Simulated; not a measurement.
# Mn2Mo2O8, PBE +U: a self-consistent calculation at fixed positions

Program: an electronic-structure code (development build), plane waves with its own PAW datasets. The cell is a known structure type with other elements put in, at an estimated volume. It was generated, and needn't be a real material.

## Input

Lengths are in Å, energies in eV and positions fractional. Keys for the starting density, mixing and convergence are left out.

```yaml
crystal:
  lattice:
    - [4.64549346, 0.0, 0.0]
    - [0.0, 5.62187776, 0.0]
    - [-0.07085922, 0.0, 4.89130154]
  atoms:
    - { symbol: Mn, position: [0.5, 0.6742, 0.25], spin: 4.5 }
    - { symbol: Mn, position: [0.5, 0.3258, 0.75], spin: -4.5 }
    - { symbol: Mo, position: [0.0, 0.1819, 0.25], spin: 2.0 }
    - { symbol: Mo, position: [0.0, 0.8181, 0.75], spin: -2.0 }
    - { symbol: O, position: [0.216, 0.107, 0.937] }
    - { symbol: O, position: [0.784, 0.107, 0.563] }
    - { symbol: O, position: [0.784, 0.893, 0.063] }
    - { symbol: O, position: [0.216, 0.893, 0.437] }
    - { symbol: O, position: [0.256, 0.3766, 0.397] }
    - { symbol: O, position: [0.744, 0.3766, 0.103] }
    - { symbol: O, position: [0.744, 0.6234, 0.603] }
    - { symbol: O, position: [0.256, 0.6234, 0.897] }
kpoints:
  mp_grid: { grid: [4, 3, 4], shift: [0.5, 0.0, 0.5] }
magnetization:
  spin_polarized: true
scf:
  occupations: { method: fermi_dirac }
hamiltonian:
  pseudopotentials: { kind: paw }
  xc: pbe
  hubbard:
    projectors: all-electron-ortho-atomic
    sites: [{ species: Mn, l: d, u_eff: 2.71 }]
basis:
  ecutwfc: 420
```

## Result

- Free energy: -22249.6156 eV per cell, -1854.1346 eV per atom (its zero depends on the PAW datasets)
- Energy extrapolated to zero smearing: -22249.6150 eV per cell
- Valence electrons: 106
- k-points at the start of the run: 16
- Spin: collinear
- Total spin moment of the cell: about 0.0 μB

Electrons near each atom are the smooth valence density's integral over a sphere (radii in Å: Mn 1.40, Mo 1.40, O 0.95). The spheres may overlap, only waves up to 11 Å⁻¹ are summed, and the values aren't ionic charges. The spin moments are the program's own, from other spheres that don't overlap.

| Atom | Electrons | Spin moment, μB |
|---|---|---|
| Mn 1 | 14.48 | 3.94 |
| Mn 2 | 14.48 | -3.94 |
| Mo 3 | 14.16 | -0.04 |
| Mo 4 | 14.16 | 0.04 |
| O 5 | 5.80 | 0.00 |
| O 6 | 5.80 | 0.00 |
| O 7 | 5.80 | 0.00 |
| O 8 | 5.80 | 0.00 |
| O 9 | 5.82 | 0.00 |
| O 10 | 5.82 | 0.00 |
| O 11 | 5.82 | 0.00 |
| O 12 | 5.82 | 0.00 |

Long-wave Fourier components of the smooth valence density, as its integral over the cell times exp(-iG·r), in electrons:

| h k l | d, Å | Re | Im |
|---|---|---|---|
| 0 1 0 | 5.622 | -1.07 | 0.00 |
| 1 0 0 | 4.645 | -0.43 | 0.00 |
| 0 1 1 | 3.690 | 0.39 | 0.00 |
| 0 1 -1 | 3.690 | -0.39 | 0.00 |
| 1 1 0 | 3.581 | 21.3 | 0.00 |
| 1 -1 0 | 3.581 | 21.3 | 0.00 |
| 1 1 -1 | 2.905 | 29.9 | 0.00 |
| 1 -1 -1 | 2.905 | -29.9 | 0.00 |
| 1 1 1 | 2.874 | -29.8 | 0.00 |
| 1 -1 1 | 2.874 | 29.8 | 0.00 |
| 0 2 0 | 2.811 | -16.6 | 0.00 |
| 0 0 2 | 2.446 | -14.9 | 0.00 |
| 0 2 1 | 2.437 | -8.68 | 0.00 |
| 0 2 -1 | 2.437 | 8.68 | 0.00 |

This state isn't known to be the ground state.
